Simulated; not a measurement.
# In2Si2O7, a composed functional: a self-consistent calculation at fixed positions

Program: an electronic-structure code (development build), plane waves with its own PAW datasets. The cell is a slab in vacuum. It was generated, and needn't be a real material.

## Input

Lengths are in Å, energies in eV and positions fractional. Keys for the starting density, mixing and convergence are left out.

```yaml
crystal:
  lattice:
    - [5.462185, 0.0, 0.0]
    - [-1.40151, 5.251147, 0.0]
    - [0.0, 0.0, 20.55385492]
  atoms:
    - { symbol: In, position: [0.442034, 0.845067, 0.58560359] }
    - { symbol: In, position: [0.830489, 0.454011, 0.58645227] }
    - { symbol: Si, position: [0.310735, 0.318469, 0.49327154] }
    - { symbol: Si, position: [0.833676, 0.832759, 0.45234187] }
    - { symbol: O, position: [0.05462, 0.056172, 0.47350377] }
    - { symbol: O, position: [0.419097, 0.424512, 0.42412515] }
    - { symbol: O, position: [0.69924, 0.713621, 0.52173626] }
    - { symbol: O, position: [0.49782, 0.193142, 0.53722655] }
    - { symbol: O, position: [0.943023, 0.637578, 0.4138227] }
    - { symbol: O, position: [0.631685, 0.948333, 0.41354773] }
    - { symbol: O, position: [0.189542, 0.509024, 0.53723554] }
kpoints:
  mp_grid: { grid: [4, 4, 1], shift: [0.5, 0.0, 0.0] }
magnetization:
  spin_polarized: false
scf:
  occupations: { method: fermi_dirac }
  lower_state_search: "off"
hamiltonian:
  pseudopotentials: { kind: paw }
  xc: { exchange: r2scan, correlation: pbe }
efield:
  axis: 3
  dipole_correction: true
  amplitude: 0.107
basis:
  ecutwfc: 500
```

## Result

- Free energy: -16476.8946 eV per cell, -1497.8995 eV per atom (its zero depends on the PAW datasets)
- Energy extrapolated to zero smearing: -16476.7175 eV per cell
- Valence electrons: 76
- k-points at the start of the run: 8
- Spin: not polarised

Electrons near each atom are the smooth valence density's integral over a sphere (radii in Å: In 1.40, Si 1.40, O 0.95). The spheres may overlap, only waves up to 11 Å⁻¹ are summed, and the values aren't ionic charges.

| Atom | Electrons |
|---|---|
| In 1 | 11.37 |
| In 2 | 11.33 |
| Si 3 | 6.73 |
| Si 4 | 7.91 |
| O 5 | 5.96 |
| O 6 | 5.62 |
| O 7 | 5.86 |
| O 8 | 5.87 |
| O 9 | 5.62 |
| O 10 | 5.55 |
| O 11 | 5.85 |

Long-wave Fourier components of the smooth valence density, as its integral over the cell times exp(-iG·r), in electrons:

| h k l | d, Å | Re | Im |
|---|---|---|---|
| 0 0 1 | 20.554 | -68.4 | 5.32 |
| 0 0 2 | 10.277 | 48.3 | -8.79 |
| 0 0 3 | 6.851 | -22.6 | 9.70 |
| 1 0 0 | 5.277 | -7.84 | 6.75 |
| 0 1 0 | 5.251 | -6.95 | 7.59 |
| 0 0 4 | 5.138 | -0.91 | -8.66 |
| 1 0 1 | 5.112 | 6.49 | -8.47 |
| 1 0 -1 | 5.112 | 7.08 | -2.27 |
| 0 1 1 | 5.088 | 5.56 | -9.09 |
| 0 1 -1 | 5.088 | 6.36 | -3.28 |
| 1 0 2 | 4.695 | -3.53 | 7.35 |
| 1 0 -2 | 4.695 | -4.40 | -3.71 |
| 0 1 2 | 4.676 | -2.66 | 7.69 |
| 0 1 -2 | 4.676 | -3.98 | -2.58 |

This state isn't known to be the ground state.
